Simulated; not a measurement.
# F10K4Sb2, PBE: a self-consistent calculation at fixed positions

Program: an electronic-structure code (development build), plane waves with its own PAW datasets. The cell is a slab in vacuum. It was generated, and needn't be a real material.

## Input

Lengths are in Å, energies in eV and positions fractional. Keys for the starting density, mixing and convergence are left out.

```yaml
crystal:
  lattice:
    - [6.507343, 0.0, 0.0]
    - [-0.159699, -7.383831, 0.0]
    - [0.0, 0.0, 16.262219]
  atoms:
    - { symbol: F, position: [0.026216, 0.831663, 0.053671] }
    - { symbol: F, position: [0.516585, 0.384436, 0.167512] }
    - { symbol: F, position: [0.949566, 0.543002, 0.320334] }
    - { symbol: F, position: [0.454933, 0.023643, 0.24607] }
    - { symbol: F, position: [0.959209, 0.382284, 0.171655] }
    - { symbol: F, position: [0.465154, 0.830296, 0.05597] }
    - { symbol: F, position: [0.00735, 0.020813, 0.246047] }
    - { symbol: F, position: [0.494538, 0.532524, 0.320364] }
    - { symbol: K, position: [0.73547, 0.975881, 0.136971] }
    - { symbol: K, position: [0.242924, 0.246433, 0.084268] }
    - { symbol: K, position: [0.737055, 0.521798, 0.025979] }
    - { symbol: K, position: [0.231032, 0.695586, 0.199082] }
    - { symbol: Sb, position: [0.727094, 0.425197, 0.253589] }
    - { symbol: Sb, position: [0.235852, 0.123336, 0.311016] }
    - { symbol: F, position: [0.728369, 0.677555, 0.199226] }
    - { symbol: F, position: [0.24717, 0.539745, 0.024062] }
kpoints:
  mp_grid: { grid: [3, 3, 1], shift: [0.0, 0.0, 0.0] }
magnetization:
  spin_polarized: false
scf:
  occupations: { method: fermi_dirac }
  lower_state_search: "off"
hamiltonian:
  pseudopotentials: { kind: paw }
  xc: pbe
basis:
  ecutwfc: 420
```

## Result

- Free energy: -27209.5232 eV per cell, -1700.5952 eV per atom (its zero depends on the PAW datasets)
- Energy extrapolated to zero smearing: -27209.3418 eV per cell
- Valence electrons: 136
- k-points at the start of the run: 5
- Spin: not polarised

Electrons near each atom are the smooth valence density's integral over a sphere (radii in Å: F 0.96, K 1.40, Sb 1.40). The spheres may overlap, only waves up to 11 Å⁻¹ are summed, and the values aren't ionic charges.

| Atom | Electrons |
|---|---|
| F 1 | 6.57 |
| F 2 | 6.75 |
| F 3 | 6.70 |
| F 4 | 6.71 |
| F 5 | 6.72 |
| F 6 | 6.58 |
| F 7 | 6.70 |
| F 8 | 6.69 |
| K 9 | 7.91 |
| K 10 | 7.88 |
| K 11 | 7.78 |
| K 12 | 7.80 |
| Sb 13 | 13.43 |
| Sb 14 | 13.11 |
| F 15 | 6.71 |
| F 16 | 6.57 |

Long-wave Fourier components of the smooth valence density, as the integral over the cell of the density times exp(-iG·r), in electrons:

| h k l | d, Å | Re | Im |
|---|---|---|---|
| 0 0 1 | 16.262 | 42.2 | -99.9 |
| 0 0 2 | 8.131 | -37.1 | -29.0 |
| 0 1 0 | 7.384 | -17.9 | -0.86 |
| 0 1 1 | 6.723 | -13.3 | 20.2 |
| 0 1 -1 | 6.723 | 0.69 | 0.32 |
| 1 0 0 | 6.506 | -1.73 | -0.84 |
| 1 0 1 | 6.040 | 2.11 | 2.15 |
| 1 0 -1 | 6.040 | -4.06 | -0.65 |
| 0 1 2 | 5.466 | 7.12 | 13.3 |
| 0 1 -2 | 5.466 | -6.33 | 14.9 |
| 0 0 3 | 5.421 | 12.3 | 13.0 |
| 1 0 2 | 5.080 | 8.03 | -8.19 |
| 1 0 -2 | 5.080 | -6.53 | -10.9 |
| 1 -1 0 | 4.935 | 9.56 | -19.5 |

This state isn't known to be the ground state.
